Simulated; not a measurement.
# Mn3O8Ca2, BLYP: a self-consistent calculation at fixed positions

Program: an electronic-structure code (development build), plane waves with its own PAW datasets. The cell is a slab in vacuum. It was generated, and needn't be a real material.

## Input

Lengths are in Å, energies in eV and positions fractional. Keys for the starting density, mixing and convergence are left out.

```yaml
crystal:
  lattice:
    - [4.967745, 0.0, 0.0]
    - [1.871288, -5.983253, 0.0]
    - [0.0, 0.0, 21.66286727]
  atoms:
    - { symbol: Mn, position: [0.007462, 0.95902, 0.3923765] }
    - { symbol: Mn, position: [0.082493, 0.717503, 0.51168617] }
    - { symbol: O, position: [0.053707, 0.038702, 0.49028082] }
    - { symbol: O, position: [0.978335, 0.686137, 0.43605619] }
    - { symbol: Ca, position: [0.422647, 0.198337, 0.51809533] }
    - { symbol: Ca, position: [0.680694, 0.520955, 0.4074081] }
    - { symbol: Mn, position: [0.614332, 0.609172, 0.58012694] }
    - { symbol: O, position: [0.634678, 0.141715, 0.41777924] }
    - { symbol: O, position: [0.525654, 0.382443, 0.6076235] }
    - { symbol: O, position: [0.479705, 0.558461, 0.50184055] }
    - { symbol: O, position: [0.782871, 0.829334, 0.55423657] }
    - { symbol: O, position: [0.268832, 0.776166, 0.6044045] }
    - { symbol: O, position: [0.995707, 0.468003, 0.56125857] }
kpoints:
  mp_grid: { grid: [4, 3, 1], shift: [0.5, 0.0, 0.0] }
magnetization:
  spin_polarized: false
scf:
  occupations: { method: fermi_dirac }
  lower_state_search: "off"
hamiltonian:
  pseudopotentials: { kind: paw }
  xc: blyp
efield:
  axis: 3
  dipole_correction: true
  amplitude: -0.038
basis:
  ecutwfc: 420
```

## Result

- Free energy: -19915.4721 eV per cell, -1531.9594 eV per atom (its zero depends on the PAW datasets)
- Energy extrapolated to zero smearing: -19915.1611 eV per cell
- Valence electrons: 113
- k-points at the start of the run: 6
- Spin: not polarised

Electrons near each atom are the smooth valence density's integral over a sphere (radii in Å: Mn 1.40, O 0.95, Ca 1.40). The spheres may overlap, only waves up to 11 Å⁻¹ are summed, and the values aren't ionic charges.

| Atom | Electrons |
|---|---|
| Mn 1 | 14.34 |
| Mn 2 | 15.98 |
| O 3 | 5.49 |
| O 4 | 5.72 |
| Ca 5 | 8.45 |
| Ca 6 | 8.53 |
| Mn 7 | 16.16 |
| O 8 | 5.52 |
| O 9 | 5.54 |
| O 10 | 5.70 |
| O 11 | 5.70 |
| O 12 | 5.47 |
| O 13 | 5.56 |

Long-wave Fourier components of the smooth valence density, as its integral over the cell times exp(-iG·r), in electrons:

| h k l | d, Å | Re | Im |
|---|---|---|---|
| 0 0 1 | 21.663 | -101 | 0.86 |
| 0 0 2 | 10.831 | 68.4 | -3.19 |
| 0 0 3 | 7.221 | -29.1 | 7.24 |
| 0 1 0 | 5.983 | -9.73 | 24.9 |
| 0 1 1 | 5.767 | 5.46 | -35.5 |
| 0 1 -1 | 5.767 | 13.2 | -9.50 |
| 0 0 4 | 5.416 | -3.57 | -11.9 |
| 0 1 2 | 5.237 | -0.85 | 37.1 |
| 0 1 -2 | 5.237 | -14.9 | -4.63 |
| 1 0 0 | 4.741 | 6.42 | 7.86 |
| 1 0 1 | 4.632 | -2.86 | -18.4 |
| 1 0 -1 | 4.632 | -9.53 | 6.50 |
| 0 1 3 | 4.607 | -3.83 | -29.0 |
| 0 1 -3 | 4.607 | 13.8 | 12.7 |

This state isn't known to be the ground state.
